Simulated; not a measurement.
# Sn4Cu4Co2, r2SCAN: a self-consistent calculation at fixed positions

Program: an electronic-structure code (development build), plane waves with its own PAW datasets. The cell is a known structure type with other elements put in, at an estimated volume. It was generated, and needn't be a real material.

## Input

Lengths are in Å, energies in eV and positions fractional. Keys for the starting density, mixing and convergence are left out.

```yaml
crystal:
  lattice:
    - [4.11095, 0.0, 0.0]
    - [0.0, 4.11095, 0.0]
    - [0.0, 0.0, 9.677861]
  atoms:
    - { symbol: Sn, position: [0.0, 0.5, 0.8785] }
    - { symbol: Sn, position: [0.5, 0.0, 0.1215] }
    - { symbol: Cu, position: [0.0, 0.5, 0.6303] }
    - { symbol: Cu, position: [0.5, 0.0, 0.3697] }
    - { symbol: Co, position: [0.0, 0.5, 0.239] }
    - { symbol: Co, position: [0.5, 0.0, 0.761] }
    - { symbol: Sn, position: [0.0, 0.0, 0.5] }
    - { symbol: Sn, position: [0.5, 0.5, 0.5] }
    - { symbol: Cu, position: [0.0, 0.0, 0.0] }
    - { symbol: Cu, position: [0.5, 0.5, 0.0] }
kpoints:
  mp_grid: { grid: [5, 5, 2], shift: [0.5, 0.5, 0.0] }
magnetization:
  spin_polarized: false
scf:
  occupations: { method: fermi_dirac }
  lower_state_search: "off"
hamiltonian:
  pseudopotentials: { kind: paw }
  xc: r2scan
basis:
  ecutwfc: 500
```

## Result

- Free energy: -60932.5113 eV per cell, -6093.2511 eV per atom (its zero depends on the PAW datasets)
- Energy extrapolated to zero smearing: -60932.3640 eV per cell
- Valence electrons: 166
- k-points at the start of the run: 12
- Spin: not polarised

Electrons near each atom are the smooth valence density's integral over a sphere (radii in Å: Sn 1.40, Cu 1.40, Co 1.39). The spheres may overlap, only waves up to 11 Å⁻¹ are summed, and the values aren't ionic charges.

| Atom | Electrons |
|---|---|
| Sn 1 | 12.67 |
| Sn 2 | 12.67 |
| Cu 3 | 19.21 |
| Cu 4 | 19.21 |
| Co 5 | 16.13 |
| Co 6 | 16.13 |
| Sn 7 | 12.62 |
| Sn 8 | 12.62 |
| Cu 9 | 19.09 |
| Cu 10 | 19.09 |

Long-wave Fourier components of the smooth valence density, as its integral over the cell times exp(-iG·r), in electrons:

| h k l | d, Å | Re | Im |
|---|---|---|---|
| 0 0 1 | 9.678 | 6.70 | 0.00 |
| 0 0 2 | 4.839 | 25.0 | 0.00 |
| 0 1 1 | 3.784 | 0.00 | -8.89 |
| 0 1 -1 | 3.784 | 0.00 | 8.89 |
| 1 0 1 | 3.784 | 0.00 | 8.89 |
| 1 0 -1 | 3.784 | 0.00 | -8.89 |
| 0 0 3 | 3.226 | 19.2 | 0.00 |
| 0 1 2 | 3.133 | 0.00 | 16.4 |
| 0 1 -2 | 3.133 | 0.00 | -16.4 |
| 1 0 2 | 3.133 | 0.00 | -16.4 |
| 1 0 -2 | 3.133 | 0.00 | 16.4 |
| 1 1 0 | 2.907 | -24.8 | 0.00 |
| 1 -1 0 | 2.907 | -24.8 | 0.00 |
| 1 1 1 | 2.784 | 19.4 | 0.00 |

This state isn't known to be the ground state.
